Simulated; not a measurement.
# Ba2YO6Re, r2SCAN: a self-consistent calculation at fixed positions

Program: an electronic-structure code (development build), plane waves with its own PAW datasets. The cell is disordered. It was generated, and needn't be a real material.

## Input

Lengths are in Å, energies in eV and positions fractional. Keys for the starting density, mixing and convergence are left out.

```yaml
crystal:
  lattice:
    - [5.325219, 1.351738, -0.548204]
    - [0.01238, 5.419057, 0.758615]
    - [-0.440988, 0.186849, 5.286766]
  atoms:
    - { symbol: Ba, position: [0.127575, 0.701199, 0.492859] }
    - { symbol: Ba, position: [0.713664, 0.329715, 0.494953] }
    - { symbol: "Y", position: [0.442828, 0.183222, 0.968092] }
    - { symbol: O, position: [0.404825, 0.771674, 0.164651] }
    - { symbol: O, position: [0.161128, 0.609662, 0.98334] }
    - { symbol: O, position: [0.59789, 0.846651, 0.420824] }
    - { symbol: O, position: [0.284205, 0.238032, 0.368773] }
    - { symbol: O, position: [0.691118, 0.74537, 0.073353] }
    - { symbol: O, position: [0.492345, 0.854223, 0.710522] }
    - { symbol: Re, position: [0.963445, 0.187165, 0.068575] }
kpoints:
  mp_grid: { grid: [4, 4, 4], shift: [0.0, 0.0, 0.0] }
magnetization:
  spin_polarized: false
scf:
  occupations: { method: fermi_dirac }
  lower_state_search: "off"
hamiltonian:
  pseudopotentials: { kind: paw }
  xc: r2scan
basis:
  ecutwfc: 500
```

## Result

- Free energy: -30066.6996 eV per cell, -3006.6700 eV per atom (its zero depends on the PAW datasets)
- Energy extrapolated to zero smearing: -30066.5776 eV per cell
- Valence electrons: 82
- k-points at the start of the run: 36
- Spin: not polarised

Electrons near each atom are the smooth valence density's integral over a sphere (radii in Å: Ba 1.40, Y 1.40, O 0.95, Re 1.40). The spheres may overlap, only waves up to 11 Å⁻¹ are summed, and the values aren't ionic charges.

| Atom | Electrons |
|---|---|
| Ba 1 | 7.52 |
| Ba 2 | 7.55 |
| Y 3 | 9.01 |
| O 4 | 5.48 |
| O 5 | 5.49 |
| O 6 | 5.49 |
| O 7 | 5.59 |
| O 8 | 5.43 |
| O 9 | 5.46 |
| Re 10 | 13.50 |

Long-wave Fourier components of the smooth valence density, as its integral over the cell times exp(-iG·r), in electrons:

| h k l | d, Å | Re | Im |
|---|---|---|---|
| 1 0 0 | 5.241 | -7.19 | -3.58 |
| 0 1 0 | 5.192 | 5.85 | -0.53 |
| 0 0 1 | 5.101 | 8.98 | -11.7 |
| 1 1 0 | 4.312 | -5.34 | -6.95 |
| 1 0 -1 | 4.137 | 5.56 | 1.09 |
| 0 1 1 | 4.123 | 0.89 | -7.11 |
| 1 0 1 | 3.311 | 4.51 | -4.20 |
| 1 1 1 | 3.298 | -4.29 | -2.41 |
| 0 1 -1 | 3.293 | 4.01 | -4.29 |
| 1 1 -1 | 3.288 | 5.48 | -2.08 |
| 1 -1 0 | 3.276 | -7.15 | 11.8 |
| 1 -1 -1 | 3.186 | -3.09 | 13.6 |
| 2 1 0 | 2.642 | 22.5 | 3.71 |
| 1 2 0 | 2.623 | -3.81 | -12.0 |

This state isn't known to be the ground state.
